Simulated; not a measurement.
# As2Hg2Ta2, r2SCAN +U: a self-consistent calculation at fixed positions

Program: an electronic-structure code (development build), plane waves with its own PAW datasets. The cell is a known structure type with other elements put in, at an estimated volume. It was generated, and needn't be a real material.

## Input

Lengths are in Å, energies in eV and positions fractional. Keys for the starting density, mixing and convergence are left out.

```yaml
crystal:
  lattice:
    - [2.057241, 3.563245, 0.0]
    - [-2.057241, 3.563245, 0.0]
    - [0.0, 0.0, 9.109203]
  atoms:
    - { symbol: As, position: [0.3333, 0.3334, 0.25] }
    - { symbol: As, position: [0.6666, 0.6667, 0.75] }
    - { symbol: Hg, position: [0.3333, 0.3334, 0.75] }
    - { symbol: Hg, position: [0.6666, 0.6667, 0.25] }
    - { symbol: Ta, position: [0.0, 0.0, 0.0] }
    - { symbol: Ta, position: [0.0, 0.0, 0.5] }
kpoints:
  mp_grid: { grid: [5, 5, 2], shift: [0.0, 0.0, 0.0] }
magnetization:
  spin_polarized: false
scf:
  occupations: { method: fermi_dirac }
  lower_state_search: "off"
hamiltonian:
  pseudopotentials: { kind: paw }
  xc: r2scan
  hubbard:
    projectors: all-electron-ortho-atomic
    sites: [{ species: As, l: p, u_eff: 4.95 }]
basis:
  ecutwfc: 500
```

## Result

- Free energy: -57256.8201 eV per cell, -9542.8033 eV per atom (its zero depends on the PAW datasets)
- Energy extrapolated to zero smearing: -57256.6985 eV per cell
- Valence electrons: 96
- k-points at the start of the run: 18
- Spin: not polarised

Electrons near each atom are the smooth valence density's integral over a sphere (radii in Å: As 1.40, Hg 1.40, Ta 1.40). The spheres may overlap, only waves up to 11 Å⁻¹ are summed, and the values aren't ionic charges.

| Atom | Electrons |
|---|---|
| As 1 | 14.53 |
| As 2 | 14.53 |
| Hg 3 | 18.98 |
| Hg 4 | 18.98 |
| Ta 5 | 10.65 |
| Ta 6 | 10.65 |

Eigenvalues of the Hubbard occupation matrices (for one spin):

- As 1 4p: 0.69 0.69 0.72
- As 2 4p: 0.69 0.69 0.72

Long-wave Fourier components of the smooth valence density, as its integral over the cell times exp(-iG·r), in electrons:

| h k l | d, Å | Re | Im |
|---|---|---|---|
| 0 0 2 | 4.555 | -38.2 | 0.00 |
| 0 1 0 | 3.563 | -9.97 | 0.01 |
| 1 0 0 | 3.563 | -9.97 | -0.01 |
| 1 1 0 | 3.563 | -9.96 | 0.00 |
| 0 1 1 | 3.318 | 4.74 | 0.00 |
| 0 1 -1 | 3.318 | -4.74 | 0.00 |
| 1 0 1 | 3.318 | 4.74 | 0.00 |
| 1 0 -1 | 3.318 | -4.74 | 0.00 |
| 1 1 1 | 3.318 | -4.74 | 0.00 |
| 1 1 -1 | 3.318 | 4.74 | 0.00 |
| 0 1 2 | 2.806 | 33.1 | -0.01 |
| 0 1 -2 | 2.806 | 33.1 | -0.01 |
| 1 0 2 | 2.806 | 33.1 | 0.01 |
| 1 0 -2 | 2.806 | 33.1 | 0.01 |

This state isn't known to be the ground state.
